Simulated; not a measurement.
# Zn2Te2, r2SCAN: a self-consistent calculation at fixed positions

Program: an electronic-structure code (development build), plane waves with its own PAW datasets. The cell matches entry 9008880 of the Crystallography Open Database, at 1.029 times its volume per atom.

## Input

Lengths are in Å, energies in eV and positions fractional. Keys for the starting density, mixing and convergence are left out.

```yaml
crystal:
  lattice:
    - [4.31106323, 0.0, 0.0]
    - [-2.15553162, 3.73349182, 0.0]
    - [0.0, 0.0, 7.05722061]
  atoms:
    - { symbol: Zn, position: [0.33333, 0.66667, 0.0] }
    - { symbol: Zn, position: [0.66666, 0.33333, 0.5] }
    - { symbol: Te, position: [0.33333, 0.66667, 0.385] }
    - { symbol: Te, position: [0.66666, 0.33333, 0.885] }
kpoints:
  mp_grid: { grid: [5, 5, 3], shift: [0.0, 0.0, 0.0] }
magnetization:
  spin_polarized: false
scf:
  occupations: { method: fermi_dirac }
  lower_state_search: "off"
hamiltonian:
  pseudopotentials: { kind: paw }
  xc: r2scan
basis:
  ecutwfc: 500
```

## Result

- Free energy: -20643.1831 eV per cell, -5160.7958 eV per atom (its zero depends on the PAW datasets)
- Energy extrapolated to zero smearing: -20643.1831 eV per cell
- Valence electrons: 56
- k-points at the start of the run: 10
- Spin: not polarised

Electrons near each atom are the smooth valence density's integral over a sphere (radii in Å: Zn 1.40, Te 1.40). The spheres may overlap, only waves up to 11 Å⁻¹ are summed, and the values aren't ionic charges.

| Atom | Electrons |
|---|---|
| Zn 1 | 11.25 |
| Zn 2 | 11.25 |
| Te 3 | 14.25 |
| Te 4 | 14.25 |

Long-wave Fourier components of the smooth valence density, as its integral over the cell times exp(-iG·r), in electrons:

| h k l | d, Å | Re | Im |
|---|---|---|---|
| 1 -1 0 | 3.733 | -20.5 | 0.00 |
| 0 1 0 | 3.733 | -20.5 | 0.00 |
| 1 0 0 | 3.733 | -20.5 | 0.00 |
| 0 0 2 | 3.529 | 20.9 | 21.2 |
| 1 -1 1 | 3.300 | 11.7 | 2.08 |
| 1 -1 -1 | 3.300 | -11.7 | 2.08 |
| 0 1 1 | 3.300 | 11.7 | 2.08 |
| 0 1 -1 | 3.300 | -11.7 | 2.08 |
| 1 0 1 | 3.300 | -11.7 | -2.08 |
| 1 0 -1 | 3.300 | 11.7 | -2.08 |
| 1 -1 2 | 2.564 | -8.69 | -8.01 |
| 1 -1 -2 | 2.564 | -8.69 | 8.01 |
| 0 1 2 | 2.564 | -8.69 | -8.01 |
| 0 1 -2 | 2.564 | -8.69 | 8.01 |

This state isn't known to be the ground state.
